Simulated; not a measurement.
# Ge2Lu2Au2, PBE with spin-orbit coupling: a self-consistent calculation at fixed positions

Program: an electronic-structure code (development build), plane waves with its own PAW datasets. The cell is a known structure type with other elements put in, at an estimated volume, with no exact symmetry. It was generated, and needn't be a real material.

## Input

Lengths are in Å, energies in eV and positions fractional. Keys for the starting density, mixing and convergence are left out.

```yaml
crystal:
  lattice:
    - [4.33023188, -0.0003366, -0.00201268]
    - [-2.16540812, 3.74789452, 0.00125558]
    - [-0.00327123, 0.00046788, 7.02753198]
  atoms:
    - { symbol: Ge, position: [0.253355, 0.687647, 0.288623] }
    - { symbol: Ge, position: [0.733519, 0.341164, 0.785287] }
    - { symbol: Lu, position: [0.01694, 0.055799, 0.026292] }
    - { symbol: Lu, position: [0.01678, 0.003789, 0.5011] }
    - { symbol: Au, position: [0.346063, 0.710457, 0.733757] }
    - { symbol: Au, position: [0.653001, 0.390538, 0.243758] }
kpoints:
  mp_grid: { grid: [5, 5, 3], shift: [0.0, 0.0, 0.5] }
magnetization:
  noncollinear: true
  spin_orbit: true
scf:
  occupations: { method: fermi_dirac, width: 0.0907 }
hamiltonian:
  pseudopotentials: { kind: paw_fr }
  xc: pbe
basis:
  ecutwfc: 420
```

## Result

- Free energy: -64465.7117 eV per cell, -10744.2853 eV per atom (its zero depends on the PAW datasets)
- Energy extrapolated to zero smearing: -64465.6905 eV per cell
- Valence electrons: 116
- k-points at the start of the run: 38
- Spin: spinor wavefunctions, with every site's spin moment under 0.01 μB

Electrons near each atom are the smooth valence density's integral over a sphere (radii in Å: Ge 1.40, Lu 1.40, Au 1.40). The spheres may overlap, only waves up to 11 Å⁻¹ are summed, and the values aren't ionic charges.

| Atom | Electrons |
|---|---|
| Ge 1 | 13.45 |
| Ge 2 | 13.32 |
| Lu 3 | 22.95 |
| Lu 4 | 23.03 |
| Au 5 | 18.12 |
| Au 6 | 18.22 |

Long-wave Fourier components of the smooth valence density, as the integral over the cell of the density times exp(-iG·r), in electrons:

| h k l | d, Å | Re | Im |
|---|---|---|---|
| 0 0 1 | 7.027 | -1.67 | -3.61 |
| 1 -1 0 | 3.750 | 9.22 | -2.77 |
| 1 0 0 | 3.749 | 21.2 | -4.20 |
| 0 1 0 | 3.748 | 13.2 | -1.51 |
| 0 0 2 | 3.514 | -8.54 | -0.56 |
| 1 -1 -1 | 3.309 | 11.8 | 10.7 |
| 1 0 -1 | 3.309 | -0.56 | 9.83 |
| 1 -1 1 | 3.307 | -10.6 | -6.81 |
| 0 1 1 | 3.307 | -5.40 | -9.12 |
| 1 0 1 | 3.307 | 0.56 | 2.65 |
| 0 1 -1 | 3.307 | 1.99 | -13.9 |
| 1 -1 -2 | 2.565 | 47.4 | 17.2 |
| 1 0 -2 | 2.565 | 43.3 | 0.69 |
| 0 1 2 | 2.563 | 45.6 | -16.5 |

This state isn't known to be the ground state.
